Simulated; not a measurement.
# SrCl2, a composed functional: a self-consistent calculation at fixed positions

Program: an electronic-structure code (development build), plane waves with its own PAW datasets. The cell matches entry 1541509 of the Crystallography Open Database, at 0.995 times its volume per atom.

## Input

Lengths are in Å, energies in eV and positions fractional. Keys for the starting density, mixing and convergence are left out.

```yaml
crystal:
  lattice:
    - [0.0, 3.47908285, 3.47908285]
    - [3.47908285, 0.0, 3.47908285]
    - [3.47908285, 3.47908285, 0.0]
  atoms:
    - { symbol: Sr, position: [0.0, 0.0, 0.0] }
    - { symbol: Cl, position: [0.25, 0.25, 0.25] }
    - { symbol: Cl, position: [0.75, 0.75, 0.75] }
kpoints:
  mp_grid: { grid: [5, 5, 5], shift: [0.0, 0.0, 0.0] }
magnetization:
  spin_polarized: false
scf:
  occupations: { method: tetrahedron }
  lower_state_search: "off"
hamiltonian:
  pseudopotentials: { kind: paw }
  xc: { exchange: { slater: 0.62, rpw86: 0.38 }, correlation: lyp }
basis:
  ecutwfc: 420
```

## Result

- Free energy: -5583.6926 eV per cell, -1861.2309 eV per atom (its zero depends on the PAW datasets)
- Valence electrons: 24
- k-points at the start of the run: 10
- Spin: not polarised

Electrons near each atom are the smooth valence density's integral over a sphere (radii in Å: Sr 1.40, Cl 1.28). The spheres may overlap, only waves up to 11 Å⁻¹ are summed, and the values aren't ionic charges.

| Atom | Electrons |
|---|---|
| Sr 1 | 7.97 |
| Cl 2 | 6.22 |
| Cl 3 | 6.22 |

Long-wave Fourier components of the smooth valence density, as its integral over the cell times exp(-iG·r), in electrons:

| h k l | d, Å | Re | Im |
|---|---|---|---|
| 0 0 1 | 4.017 | 6.09 | 0.00 |
| 0 1 0 | 4.017 | 6.09 | 0.00 |
| 1 0 0 | 4.017 | 6.09 | 0.00 |
| 1 1 1 | 4.017 | 6.09 | 0.00 |
| 0 1 1 | 3.479 | -3.12 | 0.00 |
| 1 0 1 | 3.479 | -3.12 | 0.00 |
| 1 1 0 | 3.479 | -3.12 | 0.00 |
| 0 1 -1 | 2.460 | 8.47 | 0.00 |
| 1 0 -1 | 2.460 | 8.47 | 0.00 |
| 1 1 2 | 2.460 | 8.47 | 0.00 |
| 1 2 1 | 2.460 | 8.47 | 0.00 |
| 1 -1 0 | 2.460 | 8.47 | 0.00 |
| 2 1 1 | 2.460 | 8.47 | 0.00 |
| 0 1 2 | 2.098 | 2.58 | 0.00 |

This state isn't known to be the ground state.
